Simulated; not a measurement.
# Ru3YB2, r2SCAN: a self-consistent calculation at fixed positions

Program: an electronic-structure code (development build), plane waves with its own PAW datasets. The cell is a known structure type with other elements put in, at an estimated volume. It was generated, and needn't be a real material.

## Input

Lengths are in Å, energies in eV and positions fractional. Keys for the starting density, mixing and convergence are left out.

```yaml
crystal:
  lattice:
    - [2.7865354, 4.82641671, 0.0]
    - [-2.7865354, 4.82641671, 0.0]
    - [0.0, 0.0, 3.07381251]
  atoms:
    - { symbol: Ru, position: [0.5, 0.5, 0.5] }
    - { symbol: Ru, position: [0.5, 0.0, 0.5] }
    - { symbol: Ru, position: [0.0, 0.5, 0.5] }
    - { symbol: "Y", position: [0.0, 0.0, 0.0] }
    - { symbol: B, position: [0.3333, 0.3334, 0.0] }
    - { symbol: B, position: [0.6666, 0.6667, 0.0] }
kpoints:
  mp_grid: { grid: [4, 4, 6], shift: [0.0, 0.0, 0.0] }
magnetization:
  spin_polarized: false
scf:
  occupations: { method: fermi_dirac }
  lower_state_search: "off"
hamiltonian:
  pseudopotentials: { kind: paw }
  xc: r2scan
basis:
  ecutwfc: 500
```

## Result

- Free energy: -21847.9146 eV per cell, -3641.3191 eV per atom (its zero depends on the PAW datasets)
- Energy extrapolated to zero smearing: -21847.8455 eV per cell
- Valence electrons: 65
- k-points at the start of the run: 28
- Spin: not polarised

Electrons near each atom are the smooth valence density's integral over a sphere (radii in Å: Ru 1.40, Y 1.40, B 1.15). The spheres may overlap, only waves up to 11 Å⁻¹ are summed, and the values aren't ionic charges.

| Atom | Electrons |
|---|---|
| Ru 1 | 15.41 |
| Ru 2 | 15.41 |
| Ru 3 | 15.41 |
| Y 4 | 8.87 |
| B 5 | 3.03 |
| B 6 | 3.03 |

Long-wave Fourier components of the smooth valence density, as its integral over the cell times exp(-iG·r), in electrons:

| h k l | d, Å | Re | Im |
|---|---|---|---|
| 0 1 0 | 4.826 | -7.34 | 0.00 |
| 1 0 0 | 4.826 | -7.34 | 0.00 |
| 1 1 0 | 4.826 | -7.34 | 0.00 |
| 0 0 1 | 3.074 | -21.4 | 0.00 |
| 1 -1 0 | 2.787 | -2.02 | 0.00 |
| 1 2 0 | 2.787 | -2.02 | 0.00 |
| 2 1 0 | 2.787 | -2.02 | 0.00 |
| 0 1 1 | 2.593 | 11.6 | 0.00 |
| 0 1 -1 | 2.593 | 11.6 | 0.00 |
| 1 0 1 | 2.593 | 11.6 | 0.00 |
| 1 0 -1 | 2.593 | 11.6 | 0.00 |
| 1 1 1 | 2.593 | 11.6 | 0.00 |
| 1 1 -1 | 2.593 | 11.6 | 0.00 |
| 0 2 0 | 2.413 | 25.7 | 0.00 |

This state isn't known to be the ground state.
